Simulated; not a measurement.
# ZnAlF5, r2SCAN: a self-consistent calculation at fixed positions

Program: an electronic-structure code (development build), plane waves with its own PAW datasets. The cell is a known structure type with other elements put in, then strained and with its atoms displaced. It was generated, and needn't be a real material.

## Input

Lengths are in Å, energies in eV and positions fractional. Keys for the starting density, mixing and convergence are left out.

```yaml
crystal:
  lattice:
    - [-0.012596, 0.046358, 3.345651]
    - [3.847679, -3.160613, 1.619849]
    - [3.838716, 3.135022, -1.645687]
  atoms:
    - { symbol: Zn, position: [0.014476, 0.01101, 0.98501] }
    - { symbol: Al, position: [0.004085, 0.476781, 0.490469] }
    - { symbol: F, position: [0.024614, 0.726694, 0.748956] }
    - { symbol: F, position: [0.960955, 0.267744, 0.250777] }
    - { symbol: F, position: [0.519731, 0.499213, 0.518959] }
    - { symbol: F, position: [0.724743, 0.79051, 0.240013] }
    - { symbol: F, position: [0.309056, 0.22189, 0.797368] }
kpoints:
  mp_grid: { grid: [6, 4, 4], shift: [0.5, 0.5, 0.0] }
magnetization:
  spin_polarized: false
scf:
  occupations: { method: methfessel_paxton, width: 0.0324 }
  lower_state_search: "off"
hamiltonian:
  pseudopotentials: { kind: paw }
  xc: r2scan
basis:
  ecutwfc: 500
```

## Result

- Free energy: -7922.6142 eV per cell, -1131.8020 eV per atom (its zero depends on the PAW datasets)
- Energy extrapolated to zero smearing: -7922.6142 eV per cell
- Valence electrons: 50
- k-points at the start of the run: 48
- Spin: not polarised

Electrons near each atom are the smooth valence density's integral over a sphere (radii in Å: Zn 1.40, Al 1.40, F 0.96). The spheres may overlap, only waves up to 11 Å⁻¹ are summed, and the values aren't ionic charges.

| Atom | Electrons |
|---|---|
| Zn 1 | 11.14 |
| Al 2 | 5.51 |
| F 3 | 6.76 |
| F 4 | 6.81 |
| F 5 | 6.93 |
| F 6 | 6.78 |
| F 7 | 6.82 |

Long-wave Fourier components of the smooth valence density, as its integral over the cell times exp(-iG·r), in electrons:

| h k l | d, Å | Re | Im |
|---|---|---|---|
| 0 1 0 | 4.907 | 3.30 | -0.95 |
| 0 0 1 | 4.875 | 4.46 | 1.37 |
| 0 1 1 | 3.843 | 15.9 | -2.40 |
| 0 1 -1 | 3.170 | 15.4 | -1.28 |
| 1 0 -1 | 3.075 | 0.04 | -1.80 |
| 1 1 0 | 3.059 | 3.21 | -0.41 |
| 1 0 0 | 2.991 | 11.1 | 0.74 |
| 1 1 -1 | 2.926 | 12.3 | -1.35 |
| 0 2 0 | 2.453 | -5.75 | -0.56 |
| 0 0 2 | 2.438 | -6.28 | 2.40 |
| 0 2 1 | 2.381 | 7.33 | -0.25 |
| 1 -1 -1 | 2.371 | -9.08 | -1.20 |
| 0 1 2 | 2.370 | 5.23 | 1.61 |
| 1 1 1 | 2.350 | -8.62 | 0.63 |

This state isn't known to be the ground state.
